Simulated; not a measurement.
# H4Br4O6Lu2, PBE: a self-consistent calculation at fixed positions

Program: an electronic-structure code (development build), plane waves with its own PAW datasets. The cell is a known structure type with other elements put in, at an estimated volume. It was generated, and needn't be a real material.

## Input

Lengths are in Å, energies in eV and positions fractional. Keys for the starting density, mixing and convergence are left out.

```yaml
crystal:
  lattice:
    - [9.769076, 0.0, 0.0]
    - [0.0, 4.117195, 0.0]
    - [0.0, 0.0, 7.316752]
  atoms:
    - { symbol: H, position: [0.117324, 0.215257, 0.041424] }
    - { symbol: H, position: [0.382676, 0.784743, 0.541424] }
    - { symbol: H, position: [0.882676, 0.215257, 0.041424] }
    - { symbol: H, position: [0.617324, 0.784743, 0.541424] }
    - { symbol: Br, position: [0.2487, 0.2325, 0.1954] }
    - { symbol: Br, position: [0.2513, 0.7675, 0.6954] }
    - { symbol: Br, position: [0.7513, 0.2325, 0.1954] }
    - { symbol: Br, position: [0.7487, 0.7675, 0.6954] }
    - { symbol: O, position: [0.0, 0.748, 0.213] }
    - { symbol: O, position: [0.5, 0.252, 0.713] }
    - { symbol: O, position: [0.0, 0.274, 0.49] }
    - { symbol: O, position: [0.5, 0.726, 0.99] }
    - { symbol: O, position: [0.0, 0.256, 0.919] }
    - { symbol: O, position: [0.5, 0.744, 0.419] }
    - { symbol: Lu, position: [0.0, 0.3215, 0.25] }
    - { symbol: Lu, position: [0.5, 0.6785, 0.75] }
kpoints:
  mp_grid: { grid: [2, 5, 3], shift: [0.0, 0.0, 0.5] }
magnetization:
  spin_polarized: false
scf:
  occupations: { method: methfessel_paxton, width: 0.0204 }
  lower_state_search: "off"
hamiltonian:
  pseudopotentials: { kind: paw }
  xc: pbe
basis:
  ecutwfc: 420
```

## Result

- Free energy: -44051.3404 eV per cell, -2753.2088 eV per atom (its zero depends on the PAW datasets)
- Energy extrapolated to zero smearing: -44051.3401 eV per cell
- Valence electrons: 118
- k-points at the start of the run: 12
- Spin: not polarised

Electrons near each atom are the smooth valence density's integral over a sphere (radii in Å: H 0.66, Br 1.40, O 0.95, Lu 1.40). The spheres may overlap, only waves up to 11 Å⁻¹ are summed, and the values aren't ionic charges.

| Atom | Electrons |
|---|---|
| H 1 | 0.61 |
| H 2 | 0.61 |
| H 3 | 0.61 |
| H 4 | 0.61 |
| Br 5 | 6.11 |
| Br 6 | 6.11 |
| Br 7 | 6.11 |
| Br 8 | 6.11 |
| O 9 | 5.64 |
| O 10 | 5.64 |
| O 11 | 5.55 |
| O 12 | 5.55 |
| O 13 | 5.36 |
| O 14 | 5.36 |
| Lu 15 | 24.50 |
| Lu 16 | 24.50 |

Long-wave Fourier components of the smooth valence density, as its integral over the cell times exp(-iG·r), in electrons:

| h k l | d, Å | Re | Im |
|---|---|---|---|
| 1 0 1 | 5.856 | 3.52 | -51.1 |
| 1 0 -1 | 5.856 | 3.52 | 51.1 |
| 2 0 0 | 4.885 | 55.1 | 0.00 |
| 0 1 0 | 4.117 | -16.9 | 0.00 |
| 1 1 0 | 3.794 | 0.00 | -46.7 |
| 1 -1 0 | 3.794 | 0.00 | 46.7 |
| 0 0 2 | 3.658 | -41.5 | -5.99 |
| 0 1 1 | 3.588 | -34.9 | -3.90 |
| 0 1 -1 | 3.588 | 34.9 | -3.90 |
| 1 1 1 | 3.368 | 1.42 | 15.8 |
| 1 1 -1 | 3.368 | 1.42 | -15.8 |
| 1 -1 1 | 3.368 | 1.42 | 15.8 |
| 1 -1 -1 | 3.368 | 1.42 | -15.8 |
| 2 1 0 | 3.148 | -18.5 | 0.00 |

This state isn't known to be the ground state.
